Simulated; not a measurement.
# Ni2F6, a composed functional: a self-consistent calculation at fixed positions

Program: an electronic-structure code (development build), plane waves with its own PAW datasets. The cell is a known structure type with other elements put in, at an estimated volume. It was generated, and needn't be a real material.

## Input

Lengths are in Å, energies in eV and positions fractional. Keys for the starting density, mixing and convergence are left out.

```yaml
crystal:
  lattice:
    - [2.28131273, 3.95134441, 0.0]
    - [-2.28131273, 3.95134441, 0.0]
    - [0.0, -2.63422928, 4.30184436]
  atoms:
    - { symbol: Ni, position: [0.0, 0.0, 0.0] }
    - { symbol: Ni, position: [0.5, 0.5, 0.5] }
    - { symbol: F, position: [0.908, 0.592, 0.75] }
    - { symbol: F, position: [0.25, 0.908, 0.75] }
    - { symbol: F, position: [0.592, 0.25, 0.75] }
    - { symbol: F, position: [0.092, 0.408, 0.25] }
    - { symbol: F, position: [0.75, 0.092, 0.25] }
    - { symbol: F, position: [0.408, 0.75, 0.25] }
kpoints:
  mp_grid: { grid: [5, 5, 4], shift: [0.0, 0.0, 0.5] }
magnetization:
  spin_polarized: false
scf:
  occupations: { method: fermi_dirac, width: 0.0224 }
  lower_state_search: "off"
hamiltonian:
  pseudopotentials: { kind: paw }
  xc:
    exchange: { pbe: { weight: 1.0, kappa: 1.116, mu: 0.1169 } }
    correlation: { pbe: { weight: 1.0, beta: 0.0688 } }
basis:
  ecutwfc: 420
```

## Result

- Free energy: -16381.1220 eV per cell, -2047.6402 eV per atom (its zero depends on the PAW datasets)
- Energy extrapolated to zero smearing: -16381.1170 eV per cell
- Valence electrons: 78
- k-points at the start of the run: 30
- Spin: not polarised

Electrons near each atom are the smooth valence density's integral over a sphere (radii in Å: Ni 1.38, F 0.96). The spheres may overlap, only waves up to 11 Å⁻¹ are summed, and the values aren't ionic charges.

| Atom | Electrons |
|---|---|
| Ni 1 | 18.90 |
| Ni 2 | 18.90 |
| F 3 | 6.70 |
| F 4 | 6.70 |
| F 5 | 6.70 |
| F 6 | 6.70 |
| F 7 | 6.70 |
| F 8 | 6.70 |

Long-wave Fourier components of the smooth valence density, as its integral over the cell times exp(-iG·r), in electrons:

| h k l | d, Å | Re | Im |
|---|---|---|---|
| 1 0 -1 | 3.370 | 29.0 | 0.00 |
| 1 1 0 | 3.370 | 29.0 | 0.00 |
| 0 1 -1 | 3.370 | 29.0 | 0.00 |
| 1 0 1 | 2.499 | 23.3 | 0.00 |
| 0 1 1 | 2.499 | 23.3 | 0.00 |
| 1 1 -2 | 2.499 | 23.3 | 0.00 |
| 2 1 -1 | 2.281 | 9.57 | 0.00 |
| 1 -1 0 | 2.281 | 9.57 | 0.00 |
| 1 2 -1 | 2.281 | 9.57 | 0.00 |
| 0 0 2 | 2.151 | -3.42 | 0.00 |
| 2 1 0 | 2.015 | -20.6 | 0.00 |
| 2 1 -2 | 2.015 | 20.6 | 0.00 |
| 1 -1 1 | 2.015 | 20.6 | 0.00 |
| 1 -1 -1 | 2.015 | -20.6 | 0.00 |

This state isn't known to be the ground state.
